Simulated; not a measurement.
# BaB6, PBE: a self-consistent calculation at fixed positions

Program: an electronic-structure code (development build), plane waves with its own PAW datasets. The cell is strained, with displaced atoms. It was generated, and needn't be a real material.

## Input

Lengths are in Å, energies in eV and positions fractional. Keys for the starting density, mixing and convergence are left out.

```yaml
crystal:
  lattice:
    - [4.288353, 0.015557, -0.02461]
    - [0.015557, 4.231055, 0.033888]
    - [-0.02461, 0.033888, 4.237734]
  atoms:
    - { symbol: Ba, position: [0.988248, 0.981366, 0.006385] }
    - { symbol: B, position: [0.205042, 0.477083, 0.508938] }
    - { symbol: B, position: [0.506559, 0.197368, 0.498471] }
    - { symbol: B, position: [0.781775, 0.482322, 0.514178] }
    - { symbol: B, position: [0.536618, 0.78533, 0.507616] }
    - { symbol: B, position: [0.51721, 0.503031, 0.198601] }
    - { symbol: B, position: [0.486534, 0.493663, 0.793565] }
kpoints:
  mp_grid: { grid: [4, 4, 4], shift: [0.5, 0.5, 0.5] }
magnetization:
  spin_polarized: false
scf:
  occupations: { method: fermi_dirac }
  lower_state_search: "off"
hamiltonian:
  pseudopotentials: { kind: paw }
  xc: pbe
basis:
  ecutwfc: 420
```

## Result

- Free energy: -6887.6073 eV per cell, -983.9439 eV per atom (its zero depends on the PAW datasets)
- Energy extrapolated to zero smearing: -6887.6070 eV per cell
- Valence electrons: 28
- k-points at the start of the run: 32
- Spin: not polarised

Electrons near each atom are the smooth valence density's integral over a sphere (radii in Å: Ba 1.40, B 1.15). The spheres may overlap, only waves up to 11 Å⁻¹ are summed, and the values aren't ionic charges.

| Atom | Electrons |
|---|---|
| Ba 1 | 7.45 |
| B 2 | 3.30 |
| B 3 | 3.50 |
| B 4 | 3.62 |
| B 5 | 3.49 |
| B 6 | 3.39 |
| B 7 | 3.58 |

Long-wave Fourier components of the smooth valence density, as its integral over the cell times exp(-iG·r), in electrons:

| h k l | d, Å | Re | Im |
|---|---|---|---|
| 1 0 0 | 4.288 | -1.67 | 1.09 |
| 0 0 1 | 4.237 | -1.50 | 0.19 |
| 0 1 0 | 4.231 | -1.59 | 0.15 |
| 1 0 -1 | 3.032 | 4.59 | -0.01 |
| 1 1 0 | 3.023 | 4.52 | 0.59 |
| 0 1 1 | 3.018 | 4.69 | 0.35 |
| 1 -1 0 | 3.000 | 5.10 | -0.05 |
| 1 0 1 | 2.997 | 4.89 | -0.36 |
| 0 1 -1 | 2.970 | 4.46 | 1.09 |
| 1 -1 -1 | 2.471 | 3.82 | -0.11 |
| 1 1 1 | 2.465 | 3.89 | 0.36 |
| 1 1 -1 | 2.457 | 4.14 | 0.55 |
| 1 -1 1 | 2.426 | 3.30 | -0.26 |
| 2 0 0 | 2.144 | 2.66 | -0.33 |

This state isn't known to be the ground state.
